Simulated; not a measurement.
# Ta4S8, r2SCAN: a self-consistent calculation at fixed positions

Program: an electronic-structure code (development build), plane waves with its own PAW datasets. The cell is a known structure type with other elements put in, then strained and with its atoms displaced. It was generated, and needn't be a real material.

## Input

Lengths are in Å, energies in eV and positions fractional. Keys for the starting density, mixing and convergence are left out.

```yaml
crystal:
  lattice:
    - [1.571793, 2.723061, 0.00101]
    - [-1.571614, 2.722957, 0.000384]
    - [0.004647, 0.005981, 23.38216]
  atoms:
    - { symbol: Ta, position: [0.343624, 0.306525, 0.628225] }
    - { symbol: Ta, position: [0.663036, 0.673212, 0.127393] }
    - { symbol: Ta, position: [0.323544, 0.33991, 0.879358] }
    - { symbol: Ta, position: [0.66772, 0.676026, 0.380515] }
    - { symbol: S, position: [0.996959, 0.992684, 0.177611] }
    - { symbol: S, position: [0.994531, 0.992361, 0.677485] }
    - { symbol: S, position: [0.330725, 0.331893, 0.304453] }
    - { symbol: S, position: [0.66591, 0.679666, 0.806429] }
    - { symbol: S, position: [0.329673, 0.341335, 0.44223] }
    - { symbol: S, position: [0.658446, 0.691691, 0.941254] }
    - { symbol: S, position: [0.994111, 0.000438, 0.050773] }
    - { symbol: S, position: [0.006326, 0.99896, 0.55004] }
kpoints:
  mp_grid: { grid: [7, 7, 1], shift: [0.0, 0.0, 0.0] }
magnetization:
  spin_polarized: false
scf:
  occupations: { method: fermi_dirac, width: 0.0244 }
  lower_state_search: "off"
hamiltonian:
  pseudopotentials: { kind: paw }
  xc: r2scan
basis:
  ecutwfc: 500
```

## Result

- Free energy: -47031.5920 eV per cell, -3919.2993 eV per atom (its zero depends on the PAW datasets)
- Energy extrapolated to zero smearing: -47031.5827 eV per cell
- Valence electrons: 100
- k-points at the start of the run: 25
- Spin: not polarised

Electrons near each atom are the smooth valence density's integral over a sphere (radii in Å: Ta 1.40, S 1.32). The spheres may overlap, only waves up to 11 Å⁻¹ are summed, and the values aren't ionic charges.

| Atom | Electrons |
|---|---|
| Ta 1 | 12.14 |
| Ta 2 | 12.12 |
| Ta 3 | 11.70 |
| Ta 4 | 11.64 |
| S 5 | 6.21 |
| S 6 | 6.26 |
| S 7 | 5.41 |
| S 8 | 5.48 |
| S 9 | 5.78 |
| S 10 | 5.78 |
| S 11 | 5.41 |
| S 12 | 5.38 |

Long-wave Fourier components of the smooth valence density, as the integral over the cell of the density times exp(-iG·r), in electrons:

| h k l | d, Å | Re | Im |
|---|---|---|---|
| 0 0 1 | 23.382 | 0.03 | 0.09 |
| 0 0 2 | 11.691 | 2.59 | -0.85 |
| 0 0 3 | 7.794 | -0.31 | -0.10 |
| 0 0 4 | 5.846 | -38.9 | 4.17 |
| 0 0 5 | 4.676 | -0.25 | -0.75 |
| 0 0 6 | 3.897 | 2.33 | 2.79 |
| 0 0 7 | 3.340 | 0.20 | 0.53 |
| 0 0 8 | 2.923 | 6.83 | -11.1 |
| 1 1 0 | 2.723 | -8.70 | 0.41 |
| 1 0 0 | 2.723 | -7.43 | 0.00 |
| 0 1 0 | 2.722 | -5.71 | 0.48 |
| 1 1 1 | 2.705 | -8.72 | -4.55 |
| 1 1 -1 | 2.705 | 9.07 | -3.80 |
| 1 0 1 | 2.704 | 9.37 | 4.19 |

This state isn't known to be the ground state.
